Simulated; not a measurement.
# Mn2, LDA: a self-consistent calculation at fixed positions

Program: an electronic-structure code (development build), plane waves with its own PAW datasets. The cell is a known structure type with other elements put in, at an estimated volume. It was generated, and needn't be a real material.

## Input

Lengths are in Å, energies in eV and positions fractional. Keys for the starting density, mixing and convergence are left out.

```yaml
crystal:
  lattice:
    - [2.60627558, 0.0, 0.0]
    - [0.0, 2.60627558, 0.0]
    - [0.0, 0.0, 3.68583027]
  atoms:
    - { symbol: Mn, position: [0.0, 0.0, 0.0], spin: 3.2, spin_axis: [-0.69643, 0.6206, -0.36033] }
    - { symbol: Mn, position: [0.5, 0.5, 0.5], spin: 3.2, spin_axis: [0.5268, -0.77177, -0.35615] }
kpoints:
  mp_grid: { grid: [7, 7, 5], shift: [0.0, 0.0, 0.0] }
magnetization:
  noncollinear: true
  spin_orbit: false
scf:
  occupations: { method: fermi_dirac }
hamiltonian:
  pseudopotentials: { kind: paw }
  xc: lda
basis:
  ecutwfc: 420
```

## Result

The moments were held by a constraint that the input above leaves out: spin_locking {"lock_directions": true}.

- Free energy: -7681.9250 eV per cell, -3840.9625 eV per atom (its zero depends on the PAW datasets)
- Energy extrapolated to zero smearing: -7681.8730 eV per cell
- Valence electrons: 30
- k-points at the start of the run: 30
- Spin: spinor wavefunctions
- Total spin moment of the cell: about (-0.3, -0.3, -1.3) μB

Electrons near each atom are the smooth valence density's integral over a sphere (radii in Å: Mn 1.40). The spheres may overlap, only waves up to 11 Å⁻¹ are summed, and the values aren't ionic charges. The spin moments are the program's own, under a smooth weight round each atom that overlaps its neighbours', so an atom can show some of a neighbour's spin and they needn't add up to the total.

| Atom | Electrons | Spin moment (x, y, z), μB |
|---|---|---|
| Mn 1 | 14.75 | -1.18, 1.04, -0.63 |
| Mn 2 | 14.75 | 0.89, -1.31, -0.63 |

Long-wave Fourier components of the smooth valence density, as its integral over the cell times exp(-iG·r), in electrons:

| h k l | d, Å | Re | Im |
|---|---|---|---|
| 0 1 1 | 2.128 | 15.8 | 0.00 |
| 0 1 -1 | 2.128 | 15.8 | 0.00 |
| 1 0 1 | 2.128 | 15.8 | 0.00 |
| 1 0 -1 | 2.128 | 15.8 | 0.00 |
| 1 1 0 | 1.843 | 13.6 | 0.00 |
| 1 -1 0 | 1.843 | 13.6 | 0.00 |
| 0 0 2 | 1.843 | 13.6 | 0.00 |
| 0 2 0 | 1.303 | 8.07 | 0.00 |
| 2 0 0 | 1.303 | 8.07 | 0.00 |
| 1 1 2 | 1.303 | 8.12 | 0.00 |
| 1 1 -2 | 1.303 | 8.12 | 0.00 |
| 1 -1 2 | 1.303 | 8.12 | 0.00 |
| 1 -1 -2 | 1.303 | 8.12 | 0.00 |
| 1 2 1 | 1.111 | 5.55 | 0.00 |
